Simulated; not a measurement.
# Ca2OsBr6, PBE: a self-consistent calculation at fixed positions

Program: an electronic-structure code (development build), plane waves with its own PAW datasets. The cell is a known structure type with other elements put in, then strained and with its atoms displaced. It was generated, and needn't be a real material.

## Input

Lengths are in Å, energies in eV and positions fractional. Keys for the starting density, mixing and convergence are left out.

```yaml
crystal:
  lattice:
    - [0.017483, 5.0305, 5.043914]
    - [5.007377, 0.062136, 4.999262]
    - [5.032585, 5.011055, 0.036928]
  atoms:
    - { symbol: Ca, position: [0.199234, 0.202382, 0.313144] }
    - { symbol: Ca, position: [0.756235, 0.775719, 0.770673] }
    - { symbol: Os, position: [0.976851, 0.991051, 0.031337] }
    - { symbol: Br, position: [0.779183, 0.193885, 0.292137] }
    - { symbol: Br, position: [0.271411, 0.768315, 0.226717] }
    - { symbol: Br, position: [0.261918, 0.748256, 0.74795] }
    - { symbol: Br, position: [0.751545, 0.23764, 0.789448] }
    - { symbol: Br, position: [0.203799, 0.213134, 0.788441] }
    - { symbol: Br, position: [0.753125, 0.800135, 0.210529] }
kpoints:
  mp_grid: { grid: [3, 3, 3], shift: [0.5, 0.0, 0.5] }
magnetization:
  spin_polarized: false
scf:
  occupations: { method: fermi_dirac }
  lower_state_search: "off"
hamiltonian:
  pseudopotentials: { kind: paw }
  xc: pbe
basis:
  ecutwfc: 420
```

## Result

- Free energy: -31723.1510 eV per cell, -3524.7946 eV per atom (its zero depends on the PAW datasets)
- Energy extrapolated to zero smearing: -31723.1483 eV per cell
- Valence electrons: 78
- k-points at the start of the run: 14
- Spin: not polarised

Electrons near each atom are the smooth valence density's integral over a sphere (radii in Å: Ca 1.40, Os 1.40, Br 1.40). The spheres may overlap, only waves up to 11 Å⁻¹ are summed, and the values aren't ionic charges.

| Atom | Electrons |
|---|---|
| Ca 1 | 8.22 |
| Ca 2 | 8.20 |
| Os 3 | 15.76 |
| Br 4 | 6.26 |
| Br 5 | 6.18 |
| Br 6 | 6.10 |
| Br 7 | 6.29 |
| Br 8 | 6.39 |
| Br 9 | 6.68 |

Long-wave Fourier components of the smooth valence density, as its integral over the cell times exp(-iG·r), in electrons:

| h k l | d, Å | Re | Im |
|---|---|---|---|
| 1 1 1 | 5.820 | 11.3 | 0.46 |
| 1 0 0 | 5.793 | 17.8 | 2.50 |
| 0 0 1 | 5.763 | 14.5 | -1.98 |
| 0 1 0 | 5.724 | 23.1 | 1.24 |
| 0 1 1 | 5.011 | 8.43 | -0.56 |
| 1 1 0 | 5.003 | 10.1 | -1.59 |
| 1 0 1 | 4.989 | 7.80 | 1.33 |
| 2 1 1 | 3.562 | 14.6 | 1.05 |
| 1 1 2 | 3.551 | 15.1 | -2.32 |
| 1 0 -1 | 3.543 | 13.7 | 7.27 |
| 1 2 1 | 3.538 | 14.6 | -1.53 |
| 1 -1 0 | 3.521 | 15.8 | 5.76 |
| 0 1 -1 | 3.504 | 14.2 | 8.66 |
| 2 2 1 | 3.031 | 12.8 | 2.47 |

This state isn't known to be the ground state.
